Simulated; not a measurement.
# S4SnCdCu2, PBE: a self-consistent calculation at fixed positions

Program: an electronic-structure code (development build), plane waves with its own PAW datasets. The cell is a known structure type with other elements put in, at an estimated volume. It was generated, and needn't be a real material.

## Input

Lengths are in Å, energies in eV and positions fractional. Keys for the starting density, mixing and convergence are left out.

```yaml
crystal:
  lattice:
    - [0.0, 5.589528, 0.0]
    - [5.589528, 0.0, 0.0]
    - [2.794764, 2.794764, -5.463292]
  atoms:
    - { symbol: S, position: [0.39975, 0.39975, 0.7247] }
    - { symbol: S, position: [0.60025, 0.12445, 0.2753] }
    - { symbol: S, position: [0.87555, 0.87555, 0.7247] }
    - { symbol: S, position: [0.12445, 0.60025, 0.2753] }
    - { symbol: Sn, position: [0.5, 0.5, 0.0] }
    - { symbol: Cd, position: [0.0, 0.0, 0.0] }
    - { symbol: Cu, position: [0.75, 0.25, 0.5] }
    - { symbol: Cu, position: [0.25, 0.75, 0.5] }
kpoints:
  mp_grid: { grid: [4, 4, 4], shift: [0.0, 0.0, 0.0] }
magnetization:
  spin_polarized: false
scf:
  occupations: { method: fermi_dirac, width: 0.0442 }
  lower_state_search: "off"
hamiltonian:
  pseudopotentials: { kind: paw }
  xc: pbe
basis:
  ecutwfc: 420
```

## Result

- Free energy: -31140.5444 eV per cell, -3892.5680 eV per atom (its zero depends on the PAW datasets)
- Energy extrapolated to zero smearing: -31140.5430 eV per cell
- Valence electrons: 96
- k-points at the start of the run: 13
- Spin: not polarised

Electrons near each atom are the smooth valence density's integral over a sphere (radii in Å: S 1.32, Sn 1.40, Cd 1.40, Cu 1.40). The spheres may overlap, only waves up to 11 Å⁻¹ are summed, and the values aren't ionic charges.

| Atom | Electrons |
|---|---|
| S 1 | 5.43 |
| S 2 | 5.43 |
| S 3 | 5.43 |
| S 4 | 5.43 |
| Sn 5 | 12.38 |
| Cd 6 | 18.71 |
| Cu 7 | 18.69 |
| Cu 8 | 18.69 |

Long-wave Fourier components of the smooth valence density, as its integral over the cell times exp(-iG·r), in electrons:

| h k l | d, Å | Re | Im |
|---|---|---|---|
| 0 0 1 | 5.463 | -8.86 | 0.00 |
| 0 1 0 | 4.976 | 5.06 | 0.00 |
| 0 1 1 | 4.976 | 5.06 | 0.00 |
| 1 0 0 | 4.976 | 5.06 | 0.00 |
| 1 0 1 | 4.976 | 5.06 | 0.00 |
| 1 1 1 | 3.952 | -6.83 | 0.00 |
| 1 -1 0 | 3.952 | -6.83 | 0.00 |
| 1 1 0 | 3.202 | 52.5 | 11.5 |
| 1 1 2 | 3.202 | 52.5 | -11.5 |
| 1 -1 1 | 3.202 | 52.5 | 11.5 |
| 1 -1 -1 | 3.202 | 52.5 | -11.5 |
| 0 1 2 | 3.051 | 6.16 | 0.00 |
| 0 1 -1 | 3.051 | 6.16 | 0.00 |
| 1 0 2 | 3.051 | 6.16 | 0.00 |

This state isn't known to be the ground state.
